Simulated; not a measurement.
# Nb5Pd4P4, a composed functional: a self-consistent calculation at fixed positions

Program: an electronic-structure code (development build), plane waves with its own PAW datasets. The cell is strained, with displaced atoms. It was generated, and needn't be a real material.

## Input

Lengths are in Å, energies in eV and positions fractional. Keys for the starting density, mixing and convergence are left out.

```yaml
crystal:
  lattice:
    - [-0.1054, -0.090653, 3.704009]
    - [4.952743, -5.41469, 1.831112]
    - [4.906904, 5.263451, -2.12976]
  atoms:
    - { symbol: Nb, position: [0.013547, 0.015381, 0.009228] }
    - { symbol: Nb, position: [0.395642, 0.92454, 0.679477] }
    - { symbol: Nb, position: [0.25708, 0.328852, 0.939999] }
    - { symbol: Nb, position: [0.565763, 0.093059, 0.293796] }
    - { symbol: Nb, position: [0.708458, 0.695573, 0.079322] }
    - { symbol: Pd, position: [0.107378, 0.282032, 0.518164] }
    - { symbol: Pd, position: [0.422018, 0.482154, 0.285065] }
    - { symbol: Pd, position: [0.889617, 0.700255, 0.497368] }
    - { symbol: Pd, position: [0.583152, 0.510895, 0.699973] }
    - { symbol: P, position: [0.216162, 0.818688, 0.310141] }
    - { symbol: P, position: [0.103147, 0.688141, 0.820461] }
    - { symbol: P, position: [0.739132, 0.18706, 0.693129] }
    - { symbol: P, position: [0.956449, 0.308007, 0.19039] }
kpoints:
  mp_grid: { grid: [5, 3, 3], shift: [0.0, 0.0, 0.0] }
magnetization:
  spin_polarized: false
scf:
  occupations: { method: fermi_dirac }
  lower_state_search: "off"
hamiltonian:
  pseudopotentials: { kind: paw }
  xc: { exchange: r2scan, correlation: pbe }
basis:
  ecutwfc: 500
```

## Result

- Free energy: -53802.1359 eV per cell, -4138.6258 eV per atom (its zero depends on the PAW datasets)
- Energy extrapolated to zero smearing: -53802.0462 eV per cell
- Valence electrons: 157
- k-points at the start of the run: 23
- Spin: not polarised

Electrons near each atom are the smooth valence density's integral over a sphere (radii in Å: Nb 1.40, Pd 1.40, P 1.39). The spheres may overlap, only waves up to 11 Å⁻¹ are summed, and the values aren't ionic charges.

| Atom | Electrons |
|---|---|
| Nb 1 | 11.62 |
| Nb 2 | 11.29 |
| Nb 3 | 11.42 |
| Nb 4 | 11.53 |
| Nb 5 | 11.43 |
| Pd 6 | 17.81 |
| Pd 7 | 17.83 |
| Pd 8 | 17.74 |
| Pd 9 | 17.76 |
| P 10 | 5.15 |
| P 11 | 5.27 |
| P 12 | 5.26 |
| P 13 | 5.57 |

Long-wave Fourier components of the smooth valence density, as its integral over the cell times exp(-iG·r), in electrons:

| h k l | d, Å | Re | Im |
|---|---|---|---|
| 0 1 0 | 7.322 | -19.3 | -2.79 |
| 0 0 1 | 7.093 | -17.3 | -1.48 |
| 0 1 -1 | 5.287 | 12.9 | 0.01 |
| 0 1 1 | 4.922 | 7.82 | -1.64 |
| 0 2 0 | 3.661 | 1.29 | -2.25 |
| 0 0 2 | 3.547 | 2.94 | -8.62 |
| 1 1 -1 | 3.544 | -6.41 | 0.76 |
| 1 0 -1 | 3.530 | -2.44 | -3.54 |
| 1 0 0 | 3.436 | -6.01 | -2.76 |
| 1 1 0 | 3.394 | -7.77 | -3.08 |
| 0 2 -1 | 3.352 | 18.3 | 0.91 |
| 0 1 -2 | 3.285 | 1.33 | 1.18 |
| 0 2 1 | 3.162 | 3.23 | 2.30 |
| 0 1 2 | 3.106 | 15.8 | -0.09 |

This state isn't known to be the ground state.
